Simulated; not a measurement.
# Mn2F4, r2SCANh: a self-consistent calculation at fixed positions

Program: an electronic-structure code (development build), plane waves with its own PAW datasets. The cell is a known structure type with other elements put in, at an estimated volume. It was generated, and needn't be a real material.

## Input

Lengths are in Å, energies in eV and positions fractional. Keys for the starting density, mixing and convergence are left out.

```yaml
crystal:
  lattice:
    - [3.29351, 0.0, 0.0]
    - [0.0, 4.547612, 0.0]
    - [0.536029, 0.0, 4.56933]
  atoms:
    - { symbol: Mn, position: [0.0, 0.0, 0.0], spin: 4.5 }
    - { symbol: Mn, position: [0.5, 0.5, 0.5], spin: -4.5 }
    - { symbol: F, position: [0.9607, 0.2968, 0.2951], spin: 0.0 }
    - { symbol: F, position: [0.5393, 0.7968, 0.2049], spin: 0.0 }
    - { symbol: F, position: [0.0393, 0.7032, 0.7049], spin: 0.0 }
    - { symbol: F, position: [0.4607, 0.2032, 0.7951], spin: 0.0 }
kpoints:
  mp_grid: { grid: [3, 2, 2], shift: [0, 0, 0] }
magnetization:
  spin_polarized: true
scf:
  occupations: { method: fermi_dirac }
hamiltonian:
  pseudopotentials: { kind: paw }
  xc: r2scanh
basis:
  ecutwfc: 500
```

## Result

The hybrid ran on the mesh above. Its free energy and density were then corrected to a 6×4×4 mesh, by adding the change that an r2SCAN run showed between the two meshes.

- Free energy: -11050.3838 eV per cell, -1841.7306 eV per atom (its zero depends on the PAW datasets)
- Valence electrons: 58
- k-points at the start of the run: 8
- Spin: collinear
- Total spin moment of the cell: about 0.0 μB

Electrons near each atom are the smooth valence density's integral over a sphere (radii in Å: Mn 1.40, F 0.96). The spheres may overlap, only waves up to 11 Å⁻¹ are summed, and the values aren't ionic charges. The spin moments are the program's own, from other spheres that don't overlap.

| Atom | Electrons | Spin moment, μB |
|---|---|---|
| Mn 1 | 14.82 | 3.99 |
| Mn 2 | 14.82 | -3.99 |
| F 3 | 6.84 | -0.02 |
| F 4 | 6.84 | 0.02 |
| F 5 | 6.84 | -0.02 |
| F 6 | 6.84 | 0.02 |

Long-wave Fourier components of the smooth valence density, as its integral over the cell times exp(-iG·r), in electrons:

| h k l | d, Å | Re | Im |
|---|---|---|---|
| 0 1 1 | 3.223 | 23.3 | 0.00 |
| 0 1 -1 | 3.223 | 23.3 | 0.00 |
| 1 0 1 | 2.820 | 19.2 | 0.00 |
| 1 1 0 | 2.655 | 13.5 | 0.00 |
| 1 -1 0 | 2.655 | 13.5 | 0.00 |
| 1 0 -1 | 2.524 | 8.54 | 0.00 |
| 1 1 1 | 2.397 | -18.3 | 0.00 |
| 1 -1 1 | 2.397 | 18.3 | 0.00 |
| 0 0 2 | 2.285 | 1.84 | 0.00 |
| 0 2 0 | 2.274 | 2.06 | 0.00 |
| 1 1 -1 | 2.207 | 14.7 | 0.00 |
| 1 -1 -1 | 2.207 | -14.7 | 0.00 |
| 0 1 2 | 2.042 | 8.47 | 0.00 |
| 0 1 -2 | 2.042 | -8.47 | 0.00 |

This state isn't known to be the ground state.
